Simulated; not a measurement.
# Ba2Ir2In8, LDA: a self-consistent calculation at fixed positions

Program: an electronic-structure code (development build), plane waves with its own PAW datasets. The cell is a slab in vacuum. It was generated, and needn't be a real material.

## Input

Lengths are in Å, energies in eV and positions fractional. Keys for the starting density, mixing and convergence are left out.

```yaml
crystal:
  lattice:
    - [4.488696, 0.0, 0.0]
    - [-0.705457, -8.644482, 0.0]
    - [0.0, 0.0, 18.962774]
  atoms:
    - { symbol: Ba, position: [0.991605, 0.255787, 0.150842] }
    - { symbol: Ba, position: [0.996114, 0.753277, 0.063162] }
    - { symbol: Ir, position: [0.981078, 0.266391, 0.379928] }
    - { symbol: Ir, position: [0.99464, 0.75768, 0.229026] }
    - { symbol: In, position: [0.499409, 0.07427, 0.023634] }
    - { symbol: In, position: [0.512939, 0.433291, 0.023396] }
    - { symbol: In, position: [0.483952, 0.574445, 0.186755] }
    - { symbol: In, position: [0.488639, 0.943878, 0.188477] }
    - { symbol: In, position: [0.49135, 0.271269, 0.286679] }
    - { symbol: In, position: [0.495669, 0.77065, 0.327803] }
    - { symbol: In, position: [0.993882, 0.011762, 0.305964] }
    - { symbol: In, position: [0.998893, 0.514998, 0.306529] }
kpoints:
  mp_grid: { grid: [4, 2, 1], shift: [0.5, 0.0, 0.0] }
magnetization:
  spin_polarized: false
scf:
  occupations: { method: fermi_dirac }
  lower_state_search: "off"
hamiltonian:
  pseudopotentials: { kind: paw }
  xc: lda
basis:
  ecutwfc: 420
```

## Result

- Free energy: -78540.7029 eV per cell, -6545.0586 eV per atom (its zero depends on the PAW datasets)
- Energy extrapolated to zero smearing: -78540.5447 eV per cell
- Valence electrons: 158
- k-points at the start of the run: 4
- Spin: not polarised

Electrons near each atom are the smooth valence density's integral over a sphere (radii in Å: Ba 1.40, Ir 1.40, In 1.40). The spheres may overlap, only waves up to 11 Å⁻¹ are summed, and the values aren't ionic charges.

| Atom | Electrons |
|---|---|
| Ba 1 | 7.39 |
| Ba 2 | 7.38 |
| Ir 3 | 15.78 |
| Ir 4 | 16.03 |
| In 5 | 11.39 |
| In 6 | 11.39 |
| In 7 | 11.54 |
| In 8 | 11.54 |
| In 9 | 11.51 |
| In 10 | 11.46 |
| In 11 | 11.58 |
| In 12 | 11.64 |

Long-wave Fourier components of the smooth valence density, as its integral over the cell times exp(-iG·r), in electrons:

| h k l | d, Å | Re | Im |
|---|---|---|---|
| 0 0 1 | 18.963 | 21.8 | -115 |
| 0 0 2 | 9.481 | -41.3 | 4.28 |
| 0 1 0 | 8.645 | -0.72 | -0.45 |
| 0 1 1 | 7.866 | 8.51 | 6.97 |
| 0 1 -1 | 7.866 | -6.94 | 6.67 |
| 0 1 2 | 6.388 | 15.4 | -21.0 |
| 0 1 -2 | 6.388 | -17.1 | -18.5 |
| 0 0 3 | 6.321 | 36.8 | 12.9 |
| 0 1 3 | 5.102 | -20.7 | -16.5 |
| 0 1 -3 | 5.102 | 18.7 | -19.2 |
| 0 0 4 | 4.741 | 15.6 | -22.5 |
| 1 0 0 | 4.474 | -1.60 | 1.17 |
| 1 0 1 | 4.354 | -25.8 | -8.51 |
| 1 0 -1 | 4.354 | -25.8 | 7.39 |

This state isn't known to be the ground state.
